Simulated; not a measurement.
# TlAlF4, a composed functional: a self-consistent calculation at fixed positions

Program: an electronic-structure code (development build), plane waves with its own PAW datasets. The cell matches entry 1010158 of the Crystallography Open Database, at 1.013 times its volume per atom.

## Input

Lengths are in Å, energies in eV and positions fractional. Keys for the starting density, mixing and convergence are left out.

```yaml
crystal:
  lattice:
    - [3.625953, 0.0, 0.0]
    - [0.0, 3.625953, 0.0]
    - [0.0, 0.0, 6.39815]
  atoms:
    - { symbol: Tl, position: [0.0, 0.0, 0.0] }
    - { symbol: Al, position: [0.5, 0.5, 0.5] }
    - { symbol: F, position: [0.5, 0.0, 0.5] }
    - { symbol: F, position: [0.0, 0.5, 0.5] }
    - { symbol: F, position: [0.5, 0.5, 0.215] }
    - { symbol: F, position: [0.5, 0.5, 0.785] }
kpoints:
  mp_grid: { grid: [3, 3, 2], shift: [0, 0, 0] }
magnetization:
  spin_polarized: false
scf:
  occupations: { method: fermi_dirac }
hamiltonian:
  pseudopotentials: { kind: paw }
  xc:
    exchange: hjs_pbesol
    correlation: pbesol
    exx: { coeff: 0.349, omega: 0.286 }
total_charge: -2
basis:
  ecutwfc: 420
```

## Result

The hybrid ran on the mesh above. Its free energy and density were then corrected to a 5×5×3 mesh, by adding the change that a PBEsol run showed between the two meshes.

- Free energy: -15086.4982 eV per cell, -2514.4164 eV per atom (its zero depends on the PAW datasets)
- Valence electrons: 46
- k-points at the start of the run: 6
- Spin: not polarised

Electrons near each atom are the smooth valence density's integral over a sphere (radii in Å: Tl 1.40, Al 1.40, F 0.96). The spheres may overlap, only waves up to 11 Å⁻¹ are summed, and the values aren't ionic charges.

| Atom | Electrons |
|---|---|
| Tl 1 | 11.51 |
| Al 2 | 4.64 |
| F 3 | 6.90 |
| F 4 | 6.90 |
| F 5 | 6.83 |
| F 6 | 6.83 |

Long-wave Fourier components of the smooth valence density, as its integral over the cell times exp(-iG·r), in electrons:

| h k l | d, Å | Re | Im |
|---|---|---|---|
| 0 0 1 | 6.398 | -0.98 | 0.00 |
| 0 1 0 | 3.626 | -4.28 | 0.00 |
| 1 0 0 | 3.626 | -4.28 | 0.00 |
| 0 0 2 | 3.199 | 8.62 | 0.00 |
| 0 1 1 | 3.155 | 5.37 | 0.00 |
| 0 1 -1 | 3.155 | 5.37 | 0.00 |
| 1 0 1 | 3.155 | 5.37 | 0.00 |
| 1 0 -1 | 3.155 | 5.37 | 0.00 |
| 1 1 0 | 2.564 | 5.92 | 0.00 |
| 1 -1 0 | 2.564 | 5.92 | 0.00 |
| 0 1 2 | 2.399 | 13.8 | 0.00 |
| 0 1 -2 | 2.399 | 13.8 | 0.00 |
| 1 0 2 | 2.399 | 13.8 | 0.00 |
| 1 0 -2 | 2.399 | 13.8 | 0.00 |

This state isn't known to be the ground state.
